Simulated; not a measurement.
# Tm2F2H2Sb2, r2SCAN +U: a self-consistent calculation at fixed positions

Program: an electronic-structure code (development build), plane waves with its own PAW datasets. The cell is a known structure type with other elements put in, then strained and with its atoms displaced. It was generated, and needn't be a real material.

## Input

Lengths are in Å, energies in eV and positions fractional. Keys for the starting density, mixing and convergence are left out.

```yaml
crystal:
  lattice:
    - [4.114121, 0.040072, 0.001162]
    - [0.040072, 4.149097, 0.002188]
    - [0.002561, 0.004821, 9.19357]
  atoms:
    - { symbol: Tm, position: [0.767875, 0.740428, 0.343406] }
    - { symbol: Tm, position: [0.196489, 0.301718, 0.638786] }
    - { symbol: F, position: [0.254344, 0.731773, 0.49086] }
    - { symbol: F, position: [0.781477, 0.275462, 0.511537] }
    - { symbol: H, position: [0.307095, 0.748103, 0.997206] }
    - { symbol: H, position: [0.746812, 0.245732, 0.957242] }
    - { symbol: Sb, position: [0.306263, 0.263166, 0.189946] }
    - { symbol: Sb, position: [0.731833, 0.741259, 0.844389] }
kpoints:
  mp_grid: { grid: [5, 4, 2], shift: [0.0, 0.0, 0.5] }
magnetization:
  spin_polarized: false
scf:
  occupations: { method: fermi_dirac }
hamiltonian:
  pseudopotentials: { kind: paw }
  xc: r2scan
  hubbard:
    projectors: all-electron-ortho-atomic
    sites: [{ species: Tm, l: f, u_eff: 7.19 }]
basis:
  ecutwfc: 500
```

## Result

- Free energy: -40493.9547 eV per cell, -5061.7443 eV per atom (its zero depends on the PAW datasets)
- Energy extrapolated to zero smearing: -40493.8078 eV per cell
- Valence electrons: 92
- k-points at the start of the run: 20
- Spin: not polarised

Electrons near each atom are the smooth valence density's integral over a sphere (radii in Å: Tm 1.40, F 0.96, H 0.66, Sb 1.40). The spheres may overlap, only waves up to 11 Å⁻¹ are summed, and the values aren't ionic charges.

| Atom | Electrons |
|---|---|
| Tm 1 | 20.68 |
| Tm 2 | 20.82 |
| F 3 | 6.75 |
| F 4 | 6.78 |
| H 5 | 0.47 |
| H 6 | 0.49 |
| Sb 7 | 13.08 |
| Sb 8 | 12.99 |

Eigenvalues of the Hubbard occupation matrices (for one spin):

- Tm 1 4f: 0.28 1.00 1.00 1.00 1.00 1.00 1.00
- Tm 2 4f: 0.31 1.00 1.00 1.00 1.00 1.00 1.00

Long-wave Fourier components of the smooth valence density, as its integral over the cell times exp(-iG·r), in electrons:

| h k l | d, Å | Re | Im |
|---|---|---|---|
| 0 0 1 | 9.194 | -24.7 | -2.58 |
| 0 0 2 | 4.597 | -9.50 | 1.86 |
| 0 1 0 | 4.149 | -10.2 | 0.90 |
| 1 0 0 | 4.114 | 3.71 | 1.33 |
| 0 1 1 | 3.783 | 15.0 | -0.16 |
| 0 1 -1 | 3.780 | -4.51 | 6.10 |
| 1 0 1 | 3.756 | 0.34 | 8.62 |
| 1 0 -1 | 3.754 | -16.5 | -1.97 |
| 0 1 2 | 3.081 | -44.8 | 3.99 |
| 0 1 -2 | 3.078 | 45.7 | -4.55 |
| 1 0 2 | 3.066 | -40.5 | -3.49 |
| 1 0 -2 | 3.064 | 44.2 | 1.61 |
| 0 0 3 | 3.064 | 2.87 | 11.5 |
| 1 1 0 | 2.950 | -35.9 | 1.20 |

This state isn't known to be the ground state.
